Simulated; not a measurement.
# MnKCs2F6, a composed functional +U: a self-consistent calculation at fixed positions

Program: an electronic-structure code (development build), plane waves with its own PAW datasets. The cell is a slab in vacuum. It was generated, and needn't be a real material.

## Input

Lengths are in Å, energies in eV and positions fractional. Keys for the starting density, mixing and convergence are left out.

```yaml
crystal:
  lattice:
    - [6.418648, 0.0, 0.0]
    - [-3.115699, -5.491527, 0.0]
    - [0.0, 0.0, 21.17624624]
  atoms:
    - { symbol: Mn, position: [0.030416, 0.966613, 0.40139314], spin: 4.5 }
    - { symbol: K, position: [0.687417, 0.317539, 0.52992421] }
    - { symbol: Cs, position: [0.356111, 0.630243, 0.4616859] }
    - { symbol: Cs, position: [0.032455, 0.994067, 0.59286347] }
    - { symbol: F, position: [0.29477, 0.110659, 0.45211434] }
    - { symbol: F, position: [0.091691, 0.529064, 0.59819565] }
    - { symbol: F, position: [0.87967, 0.118743, 0.45858224] }
    - { symbol: F, position: [0.491969, 0.515139, 0.59860686] }
    - { symbol: F, position: [0.495813, 0.937204, 0.5983169] }
    - { symbol: F, position: [0.888812, 0.706311, 0.45434286] }
kpoints:
  mp_grid: { grid: [3, 4, 1], shift: [0.5, 0.5, 0.0] }
magnetization:
  spin_polarized: true
scf:
  occupations: { method: gaussian, width: 0.1903 }
hamiltonian:
  pseudopotentials: { kind: paw }
  xc:
    exchange: { pbe: { weight: 1.0, kappa: 1.056, mu: 0.2239 } }
    correlation: pbe
  hubbard:
    projectors: all-electron-ortho-atomic
    sites: [{ species: Mn, l: d, u: 6.91, j: 0.94 }]
efield:
  axis: 3
  dipole_correction: true
basis:
  ecutwfc: 420
```

## Result

- Free energy: -21663.6870 eV per cell, -2166.3687 eV per atom (its zero depends on the PAW datasets)
- Energy extrapolated to zero smearing: -21663.6257 eV per cell
- Valence electrons: 84
- k-points at the start of the run: 6
- Spin: collinear
- Total spin moment of the cell: about 4.0 μB

Electrons near each atom are the smooth valence density's integral over a sphere (radii in Å: Mn 1.40, K 1.40, Cs 1.40, F 0.96). The spheres may overlap, only waves up to 11 Å⁻¹ are summed, and the values aren't ionic charges. The spin moments are the program's own, from other spheres that don't overlap.

| Atom | Electrons | Spin moment, μB |
|---|---|---|
| Mn 1 | 14.65 | 3.74 |
| K 2 | 7.87 | 0.00 |
| Cs 3 | 6.69 | 0.00 |
| Cs 4 | 6.69 | 0.00 |
| F 5 | 6.75 | 0.04 |
| F 6 | 6.52 | -0.39 |
| F 7 | 6.69 | 0.03 |
| F 8 | 6.52 | -0.38 |
| F 9 | 6.52 | -0.39 |
| F 10 | 6.75 | 0.04 |

Eigenvalues of the Hubbard occupation matrices (spin up; spin down):

- Mn 1 3d: 0.98 0.98 0.99 1.00 1.00; 0.03 0.03 0.04 0.07 0.10

Long-wave Fourier components of the smooth valence density, as its integral over the cell times exp(-iG·r), in electrons:

| h k l | d, Å | Re | Im |
|---|---|---|---|
| 0 0 1 | 21.176 | -73.8 | 2.30 |
| 0 0 2 | 10.588 | 47.3 | -1.92 |
| 0 0 3 | 7.059 | -14.7 | -2.35 |
| 1 0 0 | 5.583 | 12.5 | -3.55 |
| 1 -1 0 | 5.500 | 12.0 | -5.22 |
| 0 1 0 | 5.492 | 12.7 | 2.82 |
| 1 0 1 | 5.398 | -10.6 | -8.22 |
| 1 0 -1 | 5.398 | -10.2 | 12.4 |
| 1 -1 1 | 5.324 | -14.7 | -4.34 |
| 1 -1 -1 | 5.324 | -4.75 | 14.3 |
| 0 1 1 | 5.316 | -10.0 | -11.3 |
| 0 1 -1 | 5.316 | -11.0 | 8.35 |
| 0 0 4 | 5.294 | -12.7 | 9.48 |
| 1 0 2 | 4.938 | 5.85 | 18.7 |

This state isn't known to be the ground state.
